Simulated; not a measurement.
# ISr2NZn2Br4, PBE: a self-consistent calculation at fixed positions

Program: an electronic-structure code (development build), plane waves with its own PAW datasets. The cell is a stack of two films. It was generated, and needn't be a real material.

## Input

Lengths are in Å, energies in eV and positions fractional. Keys for the starting density, mixing and convergence are left out.

```yaml
crystal:
  lattice:
    - [4.00209, 0.031965, 0.02671]
    - [-2.028724, -3.472611, -0.013909]
    - [0.138079, 0.00331, 21.056862]
  atoms:
    - { symbol: I, position: [0.835204, 0.118737, 0.157582] }
    - { symbol: Sr, position: [0.503077, 0.467693, 0.031182] }
    - { symbol: Sr, position: [0.163257, 0.773082, 0.28761] }
    - { symbol: "N", position: [0.485134, 0.443174, 0.352841] }
    - { symbol: Zn, position: [0.896311, 0.178696, 0.440497] }
    - { symbol: Zn, position: [0.894909, 0.193886, 0.728355] }
    - { symbol: Br, position: [0.563411, 0.514345, 0.513182] }
    - { symbol: Br, position: [0.577974, 0.531481, 0.803527] }
    - { symbol: Br, position: [0.235065, 0.860447, 0.657955] }
    - { symbol: Br, position: [0.2267, 0.847152, 0.944006] }
kpoints:
  mp_grid: { grid: [5, 5, 1], shift: [0.5, 0.5, 0.0] }
magnetization:
  spin_polarized: false
scf:
  occupations: { method: fermi_dirac }
  lower_state_search: "off"
hamiltonian:
  pseudopotentials: { kind: paw }
  xc: pbe
basis:
  ecutwfc: 420
```

## Result

- Free energy: -32762.8268 eV per cell, -3276.2827 eV per atom (its zero depends on the PAW datasets)
- Energy extrapolated to zero smearing: -32762.7620 eV per cell
- Valence electrons: 94
- k-points at the start of the run: 13
- Spin: not polarised

Electrons near each atom are the smooth valence density's integral over a sphere (radii in Å: I 1.40, Sr 1.40, N 1.02, Zn 1.40, Br 1.40). The spheres may overlap, only waves up to 11 Å⁻¹ are summed, and the values aren't ionic charges.

| Atom | Electrons |
|---|---|
| I 1 | 15.15 |
| Sr 2 | 8.08 |
| Sr 3 | 8.04 |
| N 4 | 4.42 |
| Zn 5 | 10.67 |
| Zn 6 | 10.79 |
| Br 7 | 6.00 |
| Br 8 | 6.00 |
| Br 9 | 6.01 |
| Br 10 | 6.12 |

Long-wave Fourier components of the smooth valence density, as its integral over the cell times exp(-iG·r), in electrons:

| h k l | d, Å | Re | Im |
|---|---|---|---|
| 0 0 1 | 21.055 | -1.11 | -6.80 |
| 0 0 2 | 10.528 | -6.46 | -3.34 |
| 0 0 3 | 7.019 | -0.67 | -18.1 |
| 0 0 4 | 5.264 | 8.90 | 14.6 |
| 0 0 5 | 4.211 | -3.78 | 8.94 |
| 0 0 6 | 3.509 | 9.67 | 8.13 |
| 1 -1 0 | 3.487 | -0.32 | 15.6 |
| 0 1 0 | 3.456 | 4.42 | -14.5 |
| 1 -1 1 | 3.447 | 4.92 | -2.72 |
| 1 0 0 | 3.439 | 7.92 | 11.7 |
| 1 -1 -1 | 3.434 | -2.39 | -3.70 |
| 0 1 -1 | 3.411 | 1.57 | 7.20 |
| 0 1 1 | 3.411 | -0.68 | 1.05 |
| 1 0 1 | 3.400 | -3.08 | -3.05 |

This state isn't known to be the ground state.
